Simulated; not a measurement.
# Dy2As4, PBE: a self-consistent calculation at fixed positions

Program: an electronic-structure code (development build), plane waves with its own PAW datasets. The cell is a known structure type with other elements put in, at an estimated volume. It was generated, and needn't be a real material.

## Input

Lengths are in Å, energies in eV and positions fractional. Keys for the starting density, mixing and convergence are left out.

```yaml
crystal:
  lattice:
    - [5.806828, 0.0, 0.0]
    - [0.0, 6.6422, 0.0]
    - [0.0, 0.0, 3.232788]
  atoms:
    - { symbol: Dy, position: [0.0, 0.0, 0.0] }
    - { symbol: Dy, position: [0.5, 0.5, 0.5] }
    - { symbol: As, position: [0.1701, 0.3671, 0.0] }
    - { symbol: As, position: [0.8299, 0.6329, 0.0] }
    - { symbol: As, position: [0.6701, 0.1329, 0.5] }
    - { symbol: As, position: [0.3299, 0.8671, 0.5] }
kpoints:
  mp_grid: { grid: [3, 3, 6], shift: [0.5, 0.5, 0.0] }
magnetization:
  spin_polarized: false
scf:
  occupations: { method: fermi_dirac, width: 0.0153 }
  lower_state_search: "off"
hamiltonian:
  pseudopotentials: { kind: paw }
  xc: pbe
basis:
  ecutwfc: 420
```

## Result

- Free energy: -40627.7898 eV per cell, -6771.2983 eV per atom (its zero depends on the PAW datasets)
- Energy extrapolated to zero smearing: -40627.7629 eV per cell
- Valence electrons: 100
- k-points at the start of the run: 16
- Spin: not polarised

Electrons near each atom are the smooth valence density's integral over a sphere (radii in Å: Dy 1.40, As 1.40). The spheres may overlap, only waves up to 11 Å⁻¹ are summed, and the values aren't ionic charges.

| Atom | Electrons |
|---|---|
| Dy 1 | 18.36 |
| Dy 2 | 18.36 |
| As 3 | 14.17 |
| As 4 | 14.17 |
| As 5 | 14.17 |
| As 6 | 14.17 |

Long-wave Fourier components of the smooth valence density, as its integral over the cell times exp(-iG·r), in electrons:

| h k l | d, Å | Re | Im |
|---|---|---|---|
| 1 1 0 | 4.372 | 15.7 | 0.00 |
| 1 -1 0 | 4.372 | 15.7 | 0.00 |
| 0 2 0 | 3.321 | 22.9 | 0.00 |
| 0 1 1 | 2.907 | -1.64 | 0.00 |
| 0 1 -1 | 2.907 | -1.64 | 0.00 |
| 2 0 0 | 2.903 | 3.58 | 0.00 |
| 1 2 0 | 2.883 | 34.2 | 0.00 |
| 1 -2 0 | 2.883 | -34.2 | 0.00 |
| 1 0 1 | 2.825 | 42.8 | 0.00 |
| 1 0 -1 | 2.825 | 42.8 | 0.00 |
| 2 1 0 | 2.660 | -23.1 | 0.00 |
| 2 -1 0 | 2.660 | 23.1 | 0.00 |
| 1 1 1 | 2.599 | -23.6 | 0.00 |
| 1 1 -1 | 2.599 | -23.6 | 0.00 |

This state isn't known to be the ground state.
